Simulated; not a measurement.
# La2CoO3Se2, a composed functional: a self-consistent calculation at fixed positions

Program: an electronic-structure code (development build), plane waves with its own PAW datasets. The cell is a crystal's, with a point defect. It was generated, and needn't be a real material.

## Input

Lengths are in Å, energies in eV and positions fractional. Keys for the starting density, mixing and convergence are left out.

```yaml
crystal:
  lattice:
    - [0.012369, 3.943808, -0.002145]
    - [3.955018, 0.012369, 0.003736]
    - [1.975236, 1.982945, -8.94628]
  atoms:
    - { symbol: La, position: [0.669459, 0.686398, 0.627176] }
    - { symbol: La, position: [0.312542, 0.319913, 0.363555] }
    - { symbol: Co, position: [0.97865, 0.52481, 0.002236] }
    - { symbol: O, position: [0.274118, 0.763254, 0.510818] }
    - { symbol: O, position: [0.801342, 0.253299, 0.493657] }
    - { symbol: O, position: [0.494562, 0.465246, 0.990556] }
    - { symbol: Se, position: [0.074794, 0.094354, 0.822333] }
    - { symbol: Se, position: [0.948316, 0.906042, 0.186247] }
kpoints:
  mp_grid: { grid: [5, 5, 2], shift: [0.5, 0.5, 0.5] }
magnetization:
  spin_polarized: false
scf:
  occupations: { method: fermi_dirac }
  lower_state_search: "off"
hamiltonian:
  pseudopotentials: { kind: paw }
  xc: { exchange: r2scan, correlation: pbesol }
basis:
  ecutwfc: 500
```

## Result

- Free energy: -30372.3228 eV per cell, -3796.5404 eV per atom (its zero depends on the PAW datasets)
- Energy extrapolated to zero smearing: -30372.2313 eV per cell
- Valence electrons: 89
- k-points at the start of the run: 25
- Spin: not polarised

Electrons near each atom are the smooth valence density's integral over a sphere (radii in Å: La 1.40, Co 1.39, O 0.95, Se 1.40). The spheres may overlap, only waves up to 11 Å⁻¹ are summed, and the values aren't ionic charges.

| Atom | Electrons |
|---|---|
| La 1 | 8.45 |
| La 2 | 8.40 |
| Co 3 | 16.54 |
| O 4 | 5.87 |
| O 5 | 5.86 |
| O 6 | 5.52 |
| Se 7 | 15.02 |
| Se 8 | 15.08 |

Long-wave Fourier components of the smooth valence density, as its integral over the cell times exp(-iG·r), in electrons:

| h k l | d, Å | Re | Im |
|---|---|---|---|
| 0 0 1 | 8.947 | 10.1 | -0.43 |
| 0 0 2 | 4.473 | 12.0 | 0.78 |
| 0 1 0 | 3.863 | -2.07 | 1.15 |
| 0 1 1 | 3.860 | -2.52 | 0.37 |
| 1 0 1 | 3.852 | 22.3 | -0.94 |
| 1 0 0 | 3.850 | 27.4 | -0.43 |
| 0 1 -1 | 3.299 | -12.3 | 0.56 |
| 0 1 2 | 3.293 | -9.99 | 1.20 |
| 1 0 2 | 3.291 | 9.52 | 2.59 |
| 1 0 -1 | 3.288 | 16.4 | 2.55 |
| 0 0 3 | 2.982 | -6.75 | 2.91 |
| 1 1 1 | 2.801 | 11.1 | 2.79 |
| 1 -1 0 | 2.784 | 11.4 | -3.56 |
| 1 1 0 | 2.674 | 7.09 | -2.09 |

This state isn't known to be the ground state.
